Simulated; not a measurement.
# Br6ReK2, PBE: a self-consistent calculation at fixed positions

Program: an electronic-structure code (development build), plane waves with its own PAW datasets. The cell is a crystal's, with a point defect. It was generated, and needn't be a real material.

## Input

Lengths are in Å, energies in eV and positions fractional. Keys for the starting density, mixing and convergence are left out.

```yaml
crystal:
  lattice:
    - [0.017584, 5.258204, 5.278572]
    - [5.324091, 0.07858, 5.217576]
    - [5.430798, 5.303915, -0.028127]
  atoms:
    - { symbol: Br, position: [0.990418, 0.007227, 0.998309] }
    - { symbol: Br, position: [0.744585, 0.251724, 0.225354] }
    - { symbol: Br, position: [0.241207, 0.759608, 0.245011] }
    - { symbol: Br, position: [0.227825, 0.769356, 0.755981] }
    - { symbol: Re, position: [0.766897, 0.24541, 0.761221] }
    - { symbol: Br, position: [0.23871, 0.237059, 0.761757] }
    - { symbol: Br, position: [0.772469, 0.7522, 0.232244] }
    - { symbol: K, position: [0.261657, 0.243667, 0.250038] }
    - { symbol: K, position: [0.754959, 0.753776, 0.746373] }
kpoints:
  mp_grid: { grid: [3, 3, 3], shift: [0.5, 0.0, 0.5] }
magnetization:
  spin_polarized: false
scf:
  occupations: { method: fermi_dirac }
  lower_state_search: "off"
hamiltonian:
  pseudopotentials: { kind: paw }
  xc: pbe
basis:
  ecutwfc: 420
```

## Result

- Free energy: -30639.5298 eV per cell, -3404.3922 eV per atom (its zero depends on the PAW datasets)
- Energy extrapolated to zero smearing: -30639.3633 eV per cell
- Valence electrons: 75
- k-points at the start of the run: 14
- Spin: not polarised

Electrons near each atom are the smooth valence density's integral over a sphere (radii in Å: Br 1.40, Re 1.40, K 1.40). The spheres may overlap, only waves up to 11 Å⁻¹ are summed, and the values aren't ionic charges.

| Atom | Electrons |
|---|---|
| Br 1 | 6.26 |
| Br 2 | 6.02 |
| Br 3 | 6.09 |
| Br 4 | 6.00 |
| Re 5 | 13.19 |
| Br 6 | 6.01 |
| Br 7 | 6.03 |
| K 8 | 7.79 |
| K 9 | 7.79 |

Long-wave Fourier components of the smooth valence density, as the integral over the cell of the density times exp(-iG·r), in electrons:

| h k l | d, Å | Re | Im |
|---|---|---|---|
| 0 0 1 | 6.176 | 8.54 | 7.06 |
| 1 1 1 | 6.134 | 9.30 | 7.03 |
| 1 0 0 | 6.107 | 8.58 | 7.19 |
| 0 1 0 | 6.014 | 7.74 | -7.16 |
| 0 1 1 | 5.367 | 8.42 | -0.48 |
| 1 1 0 | 5.261 | 8.32 | -0.02 |
| 1 0 1 | 5.241 | -5.46 | 4.09 |
| 1 1 2 | 3.794 | 1.94 | 1.19 |
| 1 0 -1 | 3.789 | 13.9 | -0.62 |
| 1 2 1 | 3.726 | 13.7 | -2.18 |
| 2 1 1 | 3.725 | 1.77 | 3.07 |
| 1 -1 0 | 3.706 | 1.60 | -1.00 |
| 0 1 -1 | 3.701 | 1.54 | -2.12 |
| 0 1 2 | 3.258 | 3.30 | 5.38 |

This state isn't known to be the ground state.
